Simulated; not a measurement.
# Tm2In6, PBE: a self-consistent calculation at fixed positions

Program: an electronic-structure code (development build), plane waves with its own PAW datasets. The cell matches entry 1538914 of the Crystallography Open Database, at 0.991 times its volume per atom.

## Input

Lengths are in Å, energies in eV and positions fractional. Keys for the starting density, mixing and convergence are left out.

```yaml
crystal:
  lattice:
    - [4.44160799, 0.0, 4.44160799]
    - [0.0, 4.44160799, 0.0]
    - [4.44160799, 0.0, -4.44160799]
  atoms:
    - { symbol: Tm, position: [0.0, 0.0, 0.0], spin: 2.0 }
    - { symbol: Tm, position: [0.5, 0.0, 0.5], spin: 2.0 }
    - { symbol: In, position: [0.25, 0.5, 0.75], spin: 0.0 }
    - { symbol: In, position: [0.75, 0.5, 0.25], spin: 0.0 }
    - { symbol: In, position: [0.0, 0.0, 0.5], spin: 0.0 }
    - { symbol: In, position: [0.5, 0.0, 0.0], spin: 0.0 }
    - { symbol: In, position: [0.25, 0.5, 0.25], spin: 0.0 }
    - { symbol: In, position: [0.75, 0.5, 0.75], spin: 0.0 }
kpoints:
  mp_grid: { grid: [3, 4, 3], shift: [0.5, 0.5, 0.5] }
magnetization:
  spin_polarized: true
scf:
  occupations: { method: fermi_dirac }
hamiltonian:
  pseudopotentials: { kind: paw }
  xc: pbe
basis:
  ecutwfc: 420
```

## Result

- Free energy: -59412.7938 eV per cell, -7426.5992 eV per atom (its zero depends on the PAW datasets)
- Energy extrapolated to zero smearing: -59412.5628 eV per cell
- Valence electrons: 124
- k-points at the start of the run: 18 (the crystal's symmetry wasn't imposed)
- Spin: collinear
- Total spin moment of the cell: about 2.3 μB

Electrons near each atom are the smooth valence density's integral over a sphere (radii in Å: Tm 1.40, In 1.40). The spheres may overlap, only waves up to 11 Å⁻¹ are summed, and the values aren't ionic charges. The spin moments are the program's own, from other spheres that don't overlap.

| Atom | Electrons | Spin moment, μB |
|---|---|---|
| Tm 1 | 20.98 | 1.27 |
| Tm 2 | 20.98 | 1.27 |
| In 3 | 11.63 | -0.02 |
| In 4 | 11.63 | -0.02 |
| In 5 | 11.64 | -0.02 |
| In 6 | 11.64 | -0.02 |
| In 7 | 11.63 | -0.02 |
| In 8 | 11.63 | -0.02 |

Long-wave Fourier components of the smooth valence density, as its integral over the cell times exp(-iG·r), in electrons:

| h k l | d, Å | Re | Im |
|---|---|---|---|
| 0 1 0 | 4.442 | 18.1 | 0.00 |
| 1 0 1 | 4.442 | 18.0 | 0.00 |
| 1 0 -1 | 4.442 | 18.0 | 0.00 |
| 0 0 2 | 3.141 | 16.5 | 0.00 |
| 1 1 1 | 3.141 | 16.5 | 0.00 |
| 1 1 -1 | 3.141 | 16.5 | 0.00 |
| 1 -1 1 | 3.141 | 16.5 | 0.00 |
| 1 -1 -1 | 3.141 | 16.5 | 0.00 |
| 2 0 0 | 3.141 | 16.5 | 0.00 |
| 0 1 2 | 2.564 | 67.2 | 0.00 |
| 0 1 -2 | 2.564 | 67.2 | 0.00 |
| 2 1 0 | 2.564 | 67.2 | 0.00 |
| 2 -1 0 | 2.564 | 67.2 | 0.00 |
| 0 2 0 | 2.221 | 58.2 | 0.00 |

This state isn't known to be the ground state. An open f shell has many self-consistent states, and a run often ends in a higher one.
